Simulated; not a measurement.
# Ba8O8, PBE +U: a self-consistent calculation at fixed positions

Program: an electronic-structure code (development build), plane waves with its own PAW datasets. The cell is a crystal's, with a point defect. It was generated, and needn't be a real material.

## Input

Lengths are in Å, energies in eV and positions fractional. Keys for the starting density, mixing and convergence are left out.

```yaml
crystal:
  lattice:
    - [0.0, 5.5758163, 5.5758163]
    - [5.5758163, 0.0, 5.5758163]
    - [5.5758163, 5.5758163, 0.0]
  atoms:
    - { symbol: Ba, position: [0.0, 0.0, 0.0] }
    - { symbol: Ba, position: [0.00897379, 0.00897379, 0.49102621] }
    - { symbol: Ba, position: [0.00897379, 0.49102621, 0.00897379] }
    - { symbol: Ba, position: [0.00897379, 0.49102621, 0.49102621] }
    - { symbol: Ba, position: [0.49102621, 0.00897379, 0.00897379] }
    - { symbol: Ba, position: [0.49102621, 0.00897379, 0.49102621] }
    - { symbol: Ba, position: [0.49102621, 0.49102621, 0.00897379] }
    - { symbol: Ba, position: [0.5, 0.5, 0.5] }
    - { symbol: O, position: [0.25, 0.25, 0.25] }
    - { symbol: O, position: [0.25, 0.25, 0.75] }
    - { symbol: O, position: [0.25, 0.75, 0.25] }
    - { symbol: O, position: [0.25, 0.75, 0.75] }
    - { symbol: O, position: [0.75, 0.25, 0.25] }
    - { symbol: O, position: [0.75, 0.25, 0.75] }
    - { symbol: O, position: [0.75, 0.75, 0.25] }
    - { symbol: O, position: [0.75, 0.75, 0.75], spin: 1.0 }
kpoints:
  mp_grid: { grid: [3, 3, 3], shift: [0.0, 0.0, 0.0] }
magnetization:
  spin_polarized: true
scf:
  occupations: { method: fermi_dirac, width: 0.0119 }
hamiltonian:
  pseudopotentials: { kind: paw }
  xc: pbe
  hubbard:
    projectors: all-electron-ortho-atomic
    sites: [{ species: O, l: p, u_eff: 5.13 }]
basis:
  ecutwfc: 420
total_charge: 1
```

## Result

- Free energy: -52154.1357 eV per cell, -3259.6335 eV per atom (its zero depends on the PAW datasets)
- Energy extrapolated to zero smearing: -52154.1357 eV per cell
- Valence electrons: 127
- k-points at the start of the run: 14 (the crystal's symmetry wasn't imposed)
- Spin: collinear
- Total spin moment of the cell: about 1.0 μB

Electrons near each atom are the smooth valence density's integral over a sphere (radii in Å: Ba 1.40, O 0.95). The spheres may overlap, only waves up to 11 Å⁻¹ are summed, and the values aren't ionic charges. The spin moments are the program's own, from other spheres that don't overlap.

| Atom | Electrons | Spin moment, μB |
|---|---|---|
| Ba 1 | 7.37 | 0.00 |
| Ba 2 | 7.37 | 0.00 |
| Ba 3 | 7.37 | 0.00 |
| Ba 4 | 7.37 | 0.00 |
| Ba 5 | 7.37 | 0.00 |
| Ba 6 | 7.37 | 0.00 |
| Ba 7 | 7.37 | 0.00 |
| Ba 8 | 7.37 | 0.00 |
| O 9 | 5.69 | 0.02 |
| O 10 | 5.64 | 0.00 |
| O 11 | 5.64 | 0.00 |
| O 12 | 5.64 | 0.00 |
| O 13 | 5.64 | 0.00 |
| O 14 | 5.64 | 0.00 |
| O 15 | 5.64 | 0.00 |
| O 16 | 5.42 | 0.92 |

Long-wave Fourier components of the smooth valence density, as its integral over the cell times exp(-iG·r), in electrons:

| h k l | d, Å | Re | Im |
|---|---|---|---|
| 0 0 1 | 6.438 | 0.00 | -2.75 |
| 0 1 0 | 6.438 | 0.00 | -2.80 |
| 1 0 0 | 6.438 | 0.00 | -2.80 |
| 1 1 1 | 6.438 | 0.00 | 2.80 |
| 0 1 1 | 5.576 | 0.38 | 0.00 |
| 1 0 1 | 5.576 | 0.38 | 0.00 |
| 1 1 0 | 5.576 | 0.38 | 0.00 |
| 0 1 -1 | 3.943 | -0.11 | 0.00 |
| 1 0 -1 | 3.943 | -0.11 | 0.00 |
| 1 1 2 | 3.943 | -0.11 | 0.00 |
| 1 2 1 | 3.943 | -0.25 | 0.00 |
| 1 -1 0 | 3.943 | -0.25 | 0.00 |
| 2 1 1 | 3.943 | -0.25 | 0.00 |
| 0 1 2 | 3.362 | 0.00 | -0.31 |

This state isn't known to be the ground state.
